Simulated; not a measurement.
# CsIn3, a composed functional: a self-consistent calculation at fixed positions

Program: an electronic-structure code (development build), plane waves with its own PAW datasets. The cell is a known structure type with other elements put in, at an estimated volume, with no exact symmetry. It was generated, and needn't be a real material.

## Input

Lengths are in Å, energies in eV and positions fractional. Keys for the starting density, mixing and convergence are left out.

```yaml
crystal:
  lattice:
    - [5.06860958, -0.14126813, -0.08536228]
    - [-0.14126813, 4.99468184, -0.03114653]
    - [-0.08536228, -0.03114653, 4.90568617]
  atoms:
    - { symbol: Cs, position: [0.015635, 0.017504, 0.986255] }
    - { symbol: In, position: [0.016645, 0.497163, 0.448267] }
    - { symbol: In, position: [0.487641, 0.936052, 0.468323] }
    - { symbol: In, position: [0.496242, 0.52792, 0.053849] }
kpoints:
  mp_grid: { grid: [4, 4, 4], shift: [0.5, 0.5, 0.5] }
magnetization:
  spin_polarized: false
scf:
  occupations: { method: methfessel_paxton, width: 0.2213 }
  lower_state_search: "off"
hamiltonian:
  pseudopotentials: { kind: paw }
  xc:
    exchange: { pbe: { weight: 1.0, kappa: 1.24, mu: 0.2669 } }
    correlation: lyp
basis:
  ecutwfc: 420
```

## Result

- Free energy: -22642.0603 eV per cell, -5660.5151 eV per atom (its zero depends on the PAW datasets)
- Energy extrapolated to zero smearing: -22642.0597 eV per cell
- Valence electrons: 48
- k-points at the start of the run: 32
- Spin: not polarised

Electrons near each atom are the smooth valence density's integral over a sphere (radii in Å: Cs 1.40, In 1.40). The spheres may overlap, only waves up to 11 Å⁻¹ are summed, and the values aren't ionic charges.

| Atom | Electrons |
|---|---|
| Cs 1 | 6.81 |
| In 2 | 11.44 |
| In 3 | 11.45 |
| In 4 | 11.46 |

Long-wave Fourier components of the smooth valence density, as its integral over the cell times exp(-iG·r), in electrons:

| h k l | d, Å | Re | Im |
|---|---|---|---|
| 1 0 0 | 5.060 | -4.64 | -2.72 |
| 0 1 0 | 4.988 | -5.29 | 5.03 |
| 0 0 1 | 4.903 | -4.45 | -8.25 |
| 1 -1 0 | 3.657 | -4.31 | 5.66 |
| 1 0 -1 | 3.584 | -3.43 | -1.24 |
| 0 1 -1 | 3.522 | -4.83 | -6.45 |
| 0 1 1 | 3.473 | -2.51 | 2.17 |
| 1 0 1 | 3.462 | -4.32 | 3.04 |
| 1 1 0 | 3.456 | -3.77 | -5.25 |
| 1 -1 -1 | 2.953 | 22.4 | -3.35 |
| 1 -1 1 | 2.911 | 24.5 | -0.15 |
| 1 1 -1 | 2.871 | 23.3 | -0.34 |
| 1 1 1 | 2.781 | 21.0 | 2.49 |
| 2 0 0 | 2.530 | 20.8 | -0.42 |

This state isn't known to be the ground state.
